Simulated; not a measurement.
# Sn2Zn6, r2SCAN: a self-consistent calculation at fixed positions

Program: an electronic-structure code (development build), plane waves with its own PAW datasets. The cell is a known structure type with other elements put in, at an estimated volume. It was generated, and needn't be a real material.

## Input

Lengths are in Å, energies in eV and positions fractional. Keys for the starting density, mixing and convergence are left out.

```yaml
crystal:
  lattice:
    - [5.366707, 0.0, 0.0]
    - [0.0, 5.366707, 0.0]
    - [0.0, 0.0, 5.366707]
  atoms:
    - { symbol: Sn, position: [0.0, 0.0, 0.0] }
    - { symbol: Sn, position: [0.5, 0.5, 0.5] }
    - { symbol: Zn, position: [0.25, 0.0, 0.5] }
    - { symbol: Zn, position: [0.5, 0.75, 0.0] }
    - { symbol: Zn, position: [0.75, 0.0, 0.5] }
    - { symbol: Zn, position: [0.5, 0.25, 0.0] }
    - { symbol: Zn, position: [0.0, 0.5, 0.75] }
    - { symbol: Zn, position: [0.0, 0.5, 0.25] }
kpoints:
  mp_grid: { grid: [4, 4, 4], shift: [0.5, 0.5, 0.5] }
magnetization:
  spin_polarized: false
scf:
  occupations: { method: cold, width: 0.1141 }
  lower_state_search: "off"
hamiltonian:
  pseudopotentials: { kind: paw }
  xc: r2scan
basis:
  ecutwfc: 500
```

## Result

- Free energy: -32029.6645 eV per cell, -4003.7081 eV per atom (its zero depends on the PAW datasets)
- Energy extrapolated to zero smearing: -32029.6646 eV per cell
- Valence electrons: 100
- k-points at the start of the run: 4
- Spin: not polarised

Electrons near each atom are the smooth valence density's integral over a sphere (radii in Å: Sn 1.40, Zn 1.40). The spheres may overlap, only waves up to 11 Å⁻¹ are summed, and the values aren't ionic charges.

| Atom | Electrons |
|---|---|
| Sn 1 | 12.28 |
| Sn 2 | 12.28 |
| Zn 3 | 11.11 |
| Zn 4 | 11.11 |
| Zn 5 | 11.11 |
| Zn 6 | 11.11 |
| Zn 7 | 11.11 |
| Zn 8 | 11.11 |

Long-wave Fourier components of the smooth valence density, as its integral over the cell times exp(-iG·r), in electrons:

| h k l | d, Å | Re | Im |
|---|---|---|---|
| 0 1 1 | 3.795 | 0.53 | 0.00 |
| 0 1 -1 | 3.795 | 0.53 | 0.00 |
| 1 0 1 | 3.795 | 0.53 | 0.00 |
| 1 0 -1 | 3.795 | 0.53 | 0.00 |
| 1 1 0 | 3.795 | 0.53 | 0.00 |
| 1 -1 0 | 3.795 | 0.53 | 0.00 |
| 0 0 2 | 2.683 | 30.6 | 0.00 |
| 0 2 0 | 2.683 | 30.6 | 0.00 |
| 2 0 0 | 2.683 | 30.6 | 0.00 |
| 0 1 2 | 2.400 | 29.3 | 0.00 |
| 0 1 -2 | 2.400 | 29.3 | 0.00 |
| 0 2 1 | 2.400 | -29.3 | 0.00 |
| 0 2 -1 | 2.400 | -29.3 | 0.00 |
| 1 0 2 | 2.400 | -29.3 | 0.00 |

This state isn't known to be the ground state.
